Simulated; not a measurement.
# IrCe2In8, a composed functional: a self-consistent calculation at fixed positions

Program: an electronic-structure code (development build), plane waves with its own PAW datasets. The cell is a slab in vacuum. It was generated, and needn't be a real material.

## Input

Lengths are in Å, energies in eV and positions fractional. Keys for the starting density, mixing and convergence are left out.

```yaml
crystal:
  lattice:
    - [4.58484, 0.0, 0.0]
    - [-0.179962, -12.124962, 0.0]
    - [0.0, 0.0, 19.66684043]
  atoms:
    - { symbol: Ir, position: [0.98279, 0.503472, 0.44722631] }
    - { symbol: Ce, position: [0.049482, 0.807271, 0.43219957] }
    - { symbol: Ce, position: [0.997828, 0.184996, 0.45317665] }
    - { symbol: In, position: [0.453862, 0.994773, 0.4552491] }
    - { symbol: In, position: [0.992126, 0.997549, 0.56780043] }
    - { symbol: In, position: [0.962743, 0.615199, 0.55753482] }
    - { symbol: In, position: [0.464714, 0.623565, 0.44710933] }
    - { symbol: In, position: [0.985551, 0.385348, 0.55959879] }
    - { symbol: In, position: [0.481757, 0.376234, 0.45364793] }
    - { symbol: In, position: [0.482507, 0.784462, 0.56570849] }
    - { symbol: In, position: [0.459952, 0.198672, 0.5630427] }
kpoints:
  mp_grid: { grid: [4, 2, 1], shift: [0.0, 0.5, 0.0] }
magnetization:
  spin_polarized: false
scf:
  occupations: { method: fermi_dirac }
  lower_state_search: "off"
hamiltonian:
  pseudopotentials: { kind: paw }
  xc: { exchange: rpw86, correlation: lda }
efield:
  axis: 3
  dipole_correction: true
basis:
  ecutwfc: 420
```

## Result

- Free energy: -71114.0462 eV per cell, -6464.9133 eV per atom (its zero depends on the PAW datasets)
- Energy extrapolated to zero smearing: -71113.6787 eV per cell
- Valence electrons: 145
- k-points at the start of the run: 4
- Spin: not polarised

Electrons near each atom are the smooth valence density's integral over a sphere (radii in Å: Ir 1.40, Ce 1.40, In 1.40). The spheres may overlap, only waves up to 11 Å⁻¹ are summed, and the values aren't ionic charges.

| Atom | Electrons |
|---|---|
| Ir 1 | 16.04 |
| Ce 2 | 9.37 |
| Ce 3 | 9.40 |
| In 4 | 11.62 |
| In 5 | 11.43 |
| In 6 | 11.60 |
| In 7 | 11.68 |
| In 8 | 11.57 |
| In 9 | 11.62 |
| In 10 | 11.45 |
| In 11 | 11.49 |

Long-wave Fourier components of the smooth valence density, as its integral over the cell times exp(-iG·r), in electrons:

| h k l | d, Å | Re | Im |
|---|---|---|---|
| 0 0 1 | 19.667 | -133 | -0.45 |
| 0 1 0 | 12.125 | -13.1 | 1.53 |
| 0 1 1 | 10.321 | 14.1 | 4.69 |
| 0 1 -1 | 10.321 | 11.1 | -6.29 |
| 0 0 2 | 9.833 | 102 | 1.54 |
| 0 1 2 | 7.637 | -13.5 | -10.9 |
| 0 1 -2 | 7.637 | -8.72 | 8.77 |
| 0 0 3 | 6.556 | -59.6 | -3.65 |
| 0 2 0 | 6.062 | 8.35 | -2.29 |
| 0 2 1 | 5.793 | -7.70 | -3.16 |
| 0 2 -1 | 5.793 | -8.73 | 7.75 |
| 0 1 3 | 5.767 | 11.0 | 15.4 |
| 0 1 -3 | 5.767 | 6.40 | -8.90 |
| 0 2 2 | 5.160 | 6.91 | 7.94 |

This state isn't known to be the ground state.
